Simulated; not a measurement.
# In2LiRu, PBE: a self-consistent calculation at fixed positions

Program: an electronic-structure code (development build), plane waves with its own PAW datasets. The cell is strained, with displaced atoms. It was generated, and needn't be a real material.

## Input

Lengths are in Å, energies in eV and positions fractional. Keys for the starting density, mixing and convergence are left out.

```yaml
crystal:
  lattice:
    - [-0.005285, 3.280246, 3.239131]
    - [3.293094, -0.004025, 3.237872]
    - [3.282948, 3.26884, 0.006121]
  atoms:
    - { symbol: In, position: [0.255247, 0.245501, 0.247951] }
    - { symbol: In, position: [0.749586, 0.733271, 0.75656] }
    - { symbol: Li, position: [0.006695, 0.014566, 0.988248] }
    - { symbol: Ru, position: [0.517258, 0.490657, 0.488625] }
kpoints:
  mp_grid: { grid: [5, 5, 5], shift: [0.5, 0.0, 0.5] }
magnetization:
  spin_polarized: false
scf:
  occupations: { method: fermi_dirac, width: 0.0118 }
  lower_state_search: "off"
hamiltonian:
  pseudopotentials: { kind: paw }
  xc: pbe
basis:
  ecutwfc: 420
```

## Result

- Free energy: -17279.5633 eV per cell, -4319.8908 eV per atom (its zero depends on the PAW datasets)
- Energy extrapolated to zero smearing: -17279.5624 eV per cell
- Valence electrons: 45
- k-points at the start of the run: 63
- Spin: not polarised

Electrons near each atom are the smooth valence density's integral over a sphere (radii in Å: In 1.40, Li 1.40, Ru 1.40). The spheres may overlap, only waves up to 11 Å⁻¹ are summed, and the values aren't ionic charges.

| Atom | Electrons |
|---|---|
| In 1 | 11.56 |
| In 2 | 11.56 |
| Li 3 | 2.86 |
| Ru 4 | 15.11 |

Long-wave Fourier components of the smooth valence density, as its integral over the cell times exp(-iG·r), in electrons:

| h k l | d, Å | Re | Im |
|---|---|---|---|
| 1 0 0 | 3.780 | -9.73 | 1.18 |
| 0 1 0 | 3.778 | -10.2 | -0.93 |
| 1 1 1 | 3.772 | -8.94 | -0.36 |
| 0 0 1 | 3.762 | -8.94 | -0.68 |
| 0 1 1 | 3.291 | -3.91 | 0.48 |
| 1 0 1 | 3.276 | -3.82 | 0.15 |
| 1 1 0 | 3.235 | -3.77 | -1.62 |
| 1 -1 0 | 2.327 | 20.3 | -2.07 |
| 1 1 2 | 2.316 | 20.2 | 0.96 |
| 1 2 1 | 2.309 | 20.1 | 1.52 |
| 1 0 -1 | 2.305 | 20.0 | -1.47 |
| 2 1 1 | 2.305 | 20.1 | -0.53 |
| 0 1 -1 | 2.300 | 20.0 | 0.57 |
| 0 2 1 | 1.983 | -3.65 | -1.18 |

This state isn't known to be the ground state.
